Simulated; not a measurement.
# Rb2N2Os, PBE with spin-orbit coupling: a self-consistent calculation at fixed positions

Program: an electronic-structure code (development build), plane waves with its own PAW datasets. The cell is a known structure type with other elements put in, at an estimated volume. It was generated, and needn't be a real material.

## Input

Lengths are in Å, energies in eV and positions fractional. Keys for the starting density, mixing and convergence are left out.

```yaml
crystal:
  lattice:
    - [0.0, 4.238039, 0.0]
    - [4.238039, 0.0, 0.0]
    - [2.119019, 2.119019, -6.686661]
  atoms:
    - { symbol: Rb, position: [0.3451, 0.3451, 0.3098] }
    - { symbol: Rb, position: [0.6549, 0.6549, 0.6902] }
    - { symbol: "N", position: [0.1273, 0.1273, 0.7454] }
    - { symbol: "N", position: [0.8727, 0.8727, 0.2546] }
    - { symbol: Os, position: [0.0, 0.0, 0.0] }
kpoints:
  mp_grid: { grid: [5, 5, 3], shift: [0.5, 0.5, 0.0] }
magnetization:
  noncollinear: true
  spin_orbit: true
scf:
  occupations: { method: fermi_dirac }
hamiltonian:
  pseudopotentials: { kind: paw_fr }
  xc: pbe
basis:
  ecutwfc: 420
```

## Result

- Free energy: -18714.1667 eV per cell, -3742.8333 eV per atom (its zero depends on the PAW datasets)
- Energy extrapolated to zero smearing: -18714.0495 eV per cell
- Valence electrons: 44
- k-points at the start of the run: 24
- Spin: spinor wavefunctions, with every site's spin moment under 0.01 μB

Electrons near each atom are the smooth valence density's integral over a sphere (radii in Å: Rb 1.40, N 1.02, Os 1.40). The spheres may overlap, only waves up to 11 Å⁻¹ are summed, and the values aren't ionic charges.

| Atom | Electrons |
|---|---|
| Rb 1 | 7.49 |
| Rb 2 | 7.49 |
| N 3 | 5.02 |
| N 4 | 5.02 |
| Os 5 | 15.76 |

Long-wave Fourier components of the smooth valence density, as its integral over the cell times exp(-iG·r), in electrons:

| h k l | d, Å | Re | Im |
|---|---|---|---|
| 0 0 1 | 6.687 | 8.42 | 0.00 |
| 0 1 0 | 4.040 | 10.8 | 0.00 |
| 0 1 1 | 4.040 | 10.8 | 0.00 |
| 1 0 0 | 4.040 | 10.8 | 0.00 |
| 1 0 1 | 4.040 | 10.8 | 0.00 |
| 0 0 2 | 3.343 | -4.50 | 0.00 |
| 0 1 -1 | 3.071 | 12.4 | 0.00 |
| 1 0 -1 | 3.071 | 12.4 | 0.00 |
| 0 1 2 | 3.071 | 12.4 | 0.00 |
| 1 0 2 | 3.071 | 12.4 | 0.00 |
| 1 1 1 | 2.997 | 24.1 | 0.00 |
| 1 -1 0 | 2.997 | 24.1 | 0.00 |
| 1 1 0 | 2.735 | 5.06 | 0.00 |
| 1 -1 1 | 2.735 | 5.06 | 0.00 |

A later search on this cell and these settings reached a state 22 meV per atom lower, so the state above isn't the ground state.
